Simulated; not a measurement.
# BaO, a composed functional: a self-consistent calculation at fixed positions

Program: an electronic-structure code (development build), plane waves with its own PAW datasets. The cell matches entry 9008599 of the Crystallography Open Database, at 0.966 times its volume per atom.

## Input

Lengths are in Å, energies in eV and positions fractional. Keys for the starting density, mixing and convergence are left out.

```yaml
crystal:
  lattice:
    - [0.0, 2.729611, 2.729611]
    - [2.729611, 0.0, 2.729611]
    - [2.729611, 2.729611, 0.0]
  atoms:
    - { symbol: Ba, position: [0.0, 0.0, 0.0] }
    - { symbol: O, position: [0.5, 0.5, 0.5] }
kpoints:
  mp_grid: { grid: [3, 3, 3], shift: [0, 0, 0] }
magnetization:
  spin_polarized: false
scf:
  occupations: { method: fermi_dirac }
hamiltonian:
  pseudopotentials: { kind: paw }
  xc: { exchange: pbe, correlation: pbe, exx: { coeff: 0.258 } }
basis:
  ecutwfc: 420
```

## Result

The hybrid ran on the mesh above. Its free energy and density were then corrected to a 6×6×6 mesh, by adding the change that a PBE run showed between the two meshes.

- Free energy: -6523.2770 eV per cell, -3261.6385 eV per atom (its zero depends on the PAW datasets)
- Valence electrons: 16
- k-points at the start of the run: 4
- Spin: not polarised

Electrons near each atom are the smooth valence density's integral over a sphere (radii in Å: Ba 1.40, O 0.95). The spheres may overlap, only waves up to 11 Å⁻¹ are summed, and the values aren't ionic charges.

| Atom | Electrons |
|---|---|
| Ba 1 | 7.43 |
| O 2 | 5.64 |

Long-wave Fourier components of the smooth valence density, as its integral over the cell times exp(-iG·r), in electrons:

| h k l | d, Å | Re | Im |
|---|---|---|---|
| 0 0 1 | 3.152 | -1.02 | 0.00 |
| 0 1 0 | 3.152 | -1.02 | 0.00 |
| 1 0 0 | 3.152 | -1.02 | 0.00 |
| 1 1 1 | 3.152 | -1.02 | 0.00 |
| 0 1 1 | 2.730 | 7.23 | 0.00 |
| 1 0 1 | 2.730 | 7.23 | 0.00 |
| 1 1 0 | 2.730 | 7.23 | 0.00 |
| 1 2 1 | 1.930 | 3.56 | 0.00 |
| 2 1 1 | 1.930 | 3.56 | 0.00 |
| 0 1 -1 | 1.930 | 3.56 | 0.00 |
| 1 0 -1 | 1.930 | 3.56 | 0.00 |
| 1 1 2 | 1.930 | 3.56 | 0.00 |
| 1 -1 0 | 1.930 | 3.56 | 0.00 |
| 0 1 2 | 1.646 | -2.02 | 0.00 |

This state isn't known to be the ground state.
